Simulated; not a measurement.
# Tb2Ge2, PBE +U: a self-consistent calculation at fixed positions

Program: an electronic-structure code (development build), plane waves with its own PAW datasets. The cell matches entry 1539236 of the Crystallography Open Database, at 0.986 times its volume per atom.

## Input

Lengths are in Å, energies in eV and positions fractional. Keys for the starting density, mixing and convergence are left out.

```yaml
crystal:
  lattice:
    - [2.12991995, 5.31046769, 0.0]
    - [2.12991995, -5.31046769, 0.0]
    - [0.0, 0.0, -7.80157827]
  atoms:
    - { symbol: Tb, position: [0.1413, 0.8587, 0.75], spin: 6.0 }
    - { symbol: Tb, position: [0.8587, 0.1413, 0.25], spin: -6.0 }
    - { symbol: Ge, position: [0.422, 0.578, 0.75] }
    - { symbol: Ge, position: [0.578, 0.422, 0.25] }
kpoints:
  mp_grid: { grid: [5, 5, 3], shift: [0.5, 0.5, 0.0] }
magnetization:
  spin_polarized: true
scf:
  occupations: { method: gaussian, width: 0.0571 }
hamiltonian:
  pseudopotentials: { kind: paw }
  xc: pbe
  hubbard:
    projectors: all-electron-ortho-atomic
    sites: [{ species: Tb, l: f, u_eff: 4.98 }]
basis:
  ecutwfc: 420
```

## Result

- Free energy: -28474.9334 eV per cell, -7118.7333 eV per atom (its zero depends on the PAW datasets)
- Energy extrapolated to zero smearing: -28474.9302 eV per cell
- Valence electrons: 66
- k-points at the start of the run: 18
- Spin: collinear
- Total spin moment of the cell: about 0.0 μB

Electrons near each atom are the smooth valence density's integral over a sphere (radii in Å: Tb 1.40, Ge 1.40). The spheres may overlap, only waves up to 11 Å⁻¹ are summed, and the values aren't ionic charges. The spin moments are the program's own, from other spheres that don't overlap.

| Atom | Electrons | Spin moment, μB |
|---|---|---|
| Tb 1 | 16.48 | 6.06 |
| Tb 2 | 16.48 | -6.06 |
| Ge 3 | 12.62 | 0.00 |
| Ge 4 | 12.62 | 0.00 |

Long-wave Fourier components of the smooth valence density, as its integral over the cell times exp(-iG·r), in electrons:

| h k l | d, Å | Re | Im |
|---|---|---|---|
| 1 -1 0 | 5.311 | 7.41 | 0.00 |
| 1 -1 1 | 4.390 | 8.73 | 0.00 |
| 1 -1 -1 | 4.390 | -8.73 | 0.00 |
| 0 1 0 | 3.954 | -2.48 | 0.00 |
| 1 0 0 | 3.954 | -2.48 | 0.00 |
| 0 0 2 | 3.901 | -49.3 | 0.00 |
| 0 1 1 | 3.527 | -29.6 | 0.00 |
| 0 1 -1 | 3.527 | 29.6 | 0.00 |
| 1 0 1 | 3.527 | 29.6 | 0.00 |
| 1 0 -1 | 3.527 | -29.6 | 0.00 |
| 1 -1 2 | 3.144 | -6.21 | 0.00 |
| 1 -1 -2 | 3.144 | -6.21 | 0.00 |
| 0 1 2 | 2.777 | 2.57 | 0.00 |
| 0 1 -2 | 2.777 | 2.57 | 0.00 |

This state isn't known to be the ground state. An open f shell has many self-consistent states, and a run often ends in a higher one.
